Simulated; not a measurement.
# Ba2V4O8, PBE +U: a self-consistent calculation at fixed positions

Program: an electronic-structure code (development build), plane waves with its own PAW datasets. The cell is a known structure type with other elements put in, at an estimated volume. It was generated, and needn't be a real material.

## Input

Lengths are in Å, energies in eV and positions fractional. Keys for the starting density, mixing and convergence are left out.

```yaml
crystal:
  lattice:
    - [5.23936, 0.0, 0.0]
    - [-2.6196795, 4.53742245, 0.0]
    - [0.0, 0.0, 8.8120616]
  atoms:
    - { symbol: Ba, position: [0.0, 0.0, 0.25], spin: 0.0 }
    - { symbol: Ba, position: [0.0, 0.0, 0.75], spin: 0.0 }
    - { symbol: V, position: [0.3333, 0.6667, 0.05], spin: 2.0 }
    - { symbol: V, position: [0.6666, 0.3333, 0.55], spin: 2.0 }
    - { symbol: V, position: [0.3333, 0.6667, 0.45], spin: -2.0 }
    - { symbol: V, position: [0.6667, 0.3334, 0.95], spin: -2.0 }
    - { symbol: O, position: [0.3333, 0.6667, 0.25], spin: 0.0 }
    - { symbol: O, position: [0.6666, 0.3333, 0.75], spin: 0.0 }
    - { symbol: O, position: [0.6667, 0.0, 0.0], spin: 0.0 }
    - { symbol: O, position: [0.6667, 0.6667, 0.5], spin: 0.0 }
    - { symbol: O, position: [0.0, 0.6667, 0.0], spin: 0.0 }
    - { symbol: O, position: [0.3333, 0.0, 0.5], spin: 0.0 }
    - { symbol: O, position: [0.3333, 0.3333, 0.0], spin: 0.0 }
    - { symbol: O, position: [0.0, 0.3333, 0.5], spin: 0.0 }
kpoints:
  mp_grid: { grid: [4, 4, 2], shift: [0.0, 0.0, 0.5] }
magnetization:
  spin_polarized: true
scf:
  occupations: { method: fermi_dirac }
hamiltonian:
  pseudopotentials: { kind: paw }
  xc: pbe
  hubbard:
    projectors: all-electron-ortho-atomic
    sites: [{ species: V, l: d, u_eff: 2.97 }]
basis:
  ecutwfc: 420
```

## Result

- Free energy: -28090.2817 eV per cell, -2006.4487 eV per atom (its zero depends on the PAW datasets)
- Energy extrapolated to zero smearing: -28090.2790 eV per cell
- Valence electrons: 120
- k-points at the start of the run: 16
- Spin: collinear
- Total spin moment of the cell: about 0.0 μB

Electrons near each atom are the smooth valence density's integral over a sphere (radii in Å: Ba 1.40, V 1.40, O 0.95). The spheres may overlap, only waves up to 11 Å⁻¹ are summed, and the values aren't ionic charges. The spin moments are the program's own, from other spheres that don't overlap.

| Atom | Electrons | Spin moment, μB |
|---|---|---|
| Ba 1 | 7.37 | 0.00 |
| Ba 2 | 7.37 | 0.00 |
| V 3 | 14.05 | 1.20 |
| V 4 | 14.05 | 1.20 |
| V 5 | 14.05 | -1.20 |
| V 6 | 14.05 | -1.20 |
| O 7 | 5.86 | 0.00 |
| O 8 | 5.86 | 0.00 |
| O 9 | 5.83 | 0.00 |
| O 10 | 5.84 | 0.00 |
| O 11 | 5.84 | 0.00 |
| O 12 | 5.84 | 0.00 |
| O 13 | 5.84 | 0.00 |
| O 14 | 5.83 | 0.00 |

Long-wave Fourier components of the smooth valence density, as its integral over the cell times exp(-iG·r), in electrons:

| h k l | d, Å | Re | Im |
|---|---|---|---|
| 0 1 0 | 4.537 | -14.0 | 0.00 |
| 1 0 0 | 4.537 | -14.0 | 0.00 |
| 1 -1 0 | 4.537 | -14.0 | -0.01 |
| 0 0 2 | 4.406 | 43.2 | 0.00 |
| 0 1 1 | 4.034 | 19.7 | 0.00 |
| 0 1 -1 | 4.034 | -19.7 | 0.00 |
| 1 0 1 | 4.034 | -19.7 | 0.00 |
| 1 0 -1 | 4.034 | 19.7 | 0.01 |
| 1 -1 1 | 4.034 | 19.7 | 0.01 |
| 1 -1 -1 | 4.034 | -19.7 | -0.01 |
| 0 1 2 | 3.161 | -16.7 | 0.00 |
| 0 1 -2 | 3.161 | -16.7 | 0.01 |
| 1 0 2 | 3.161 | -16.7 | 0.00 |
| 1 0 -2 | 3.161 | -16.7 | 0.00 |

This state isn't known to be the ground state.
